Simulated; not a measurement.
# RbHgF3, HSE06: a self-consistent calculation at fixed positions

Program: an electronic-structure code (development build), plane waves with its own PAW datasets. The cell is strained, with displaced atoms. It was generated, and needn't be a real material.

## Input

Lengths are in Å, energies in eV and positions fractional. Keys for the starting density, mixing and convergence are left out.

```yaml
crystal:
  lattice:
    - [4.614463, -0.001989, 0.009544]
    - [-0.001989, 4.60874, -0.008274]
    - [0.009544, -0.008274, 4.610767]
  atoms:
    - { symbol: Rb, position: [0.007846, 0.98974, 0.974502] }
    - { symbol: Hg, position: [0.497852, 0.493874, 0.49425] }
    - { symbol: F, position: [0.005996, 0.502536, 0.491347] }
    - { symbol: F, position: [0.501885, 0.98707, 0.510741] }
    - { symbol: F, position: [0.498453, 0.513112, 0.004396] }
kpoints:
  mp_grid: { grid: [2, 2, 2], shift: [0, 0, 0] }
magnetization:
  spin_polarized: false
scf:
  occupations: { method: gaussian, width: 0.1367 }
hamiltonian:
  pseudopotentials: { kind: paw }
  xc: hse06
basis:
  ecutwfc: 420
```

## Result

The hybrid ran on the mesh above. Its free energy and density were then corrected to a 4×4×4 mesh, by adding the change that a PBE run showed between the two meshes.

- Free energy: -19512.4321 eV per cell, -3902.4864 eV per atom (its zero depends on the PAW datasets)
- Valence electrons: 50
- k-points at the start of the run: 8
- Spin: not polarised

Electrons near each atom are the smooth valence density's integral over a sphere (radii in Å: Rb 1.40, Hg 1.40, F 0.96). The spheres may overlap, only waves up to 11 Å⁻¹ are summed, and the values aren't ionic charges.

| Atom | Electrons |
|---|---|
| Rb 1 | 7.43 |
| Hg 2 | 18.33 |
| F 3 | 6.69 |
| F 4 | 6.70 |
| F 5 | 6.70 |

Long-wave Fourier components of the smooth valence density, as the integral over the cell of the density times exp(-iG·r), in electrons:

| h k l | d, Å | Re | Im |
|---|---|---|---|
| 1 0 0 | 4.614 | -16.2 | -0.75 |
| 0 0 1 | 4.611 | -16.3 | 0.32 |
| 0 1 0 | 4.609 | -16.2 | 0.95 |
| 1 0 1 | 3.268 | 12.1 | 0.71 |
| 0 1 -1 | 3.265 | 12.1 | -1.35 |
| 1 -1 0 | 3.262 | 12.1 | 0.34 |
| 1 1 0 | 3.260 | 12.1 | 0.25 |
| 1 0 -1 | 3.255 | 12.0 | -0.62 |
| 0 1 1 | 3.254 | 11.9 | 2.80 |
| 1 -1 1 | 2.670 | 7.64 | -0.28 |
| 1 1 1 | 2.662 | 7.67 | -0.89 |
| 1 1 -1 | 2.661 | 7.58 | -0.78 |
| 1 -1 -1 | 2.656 | 7.53 | -0.16 |
| 2 0 0 | 2.307 | 26.1 | -0.37 |

This state isn't known to be the ground state.
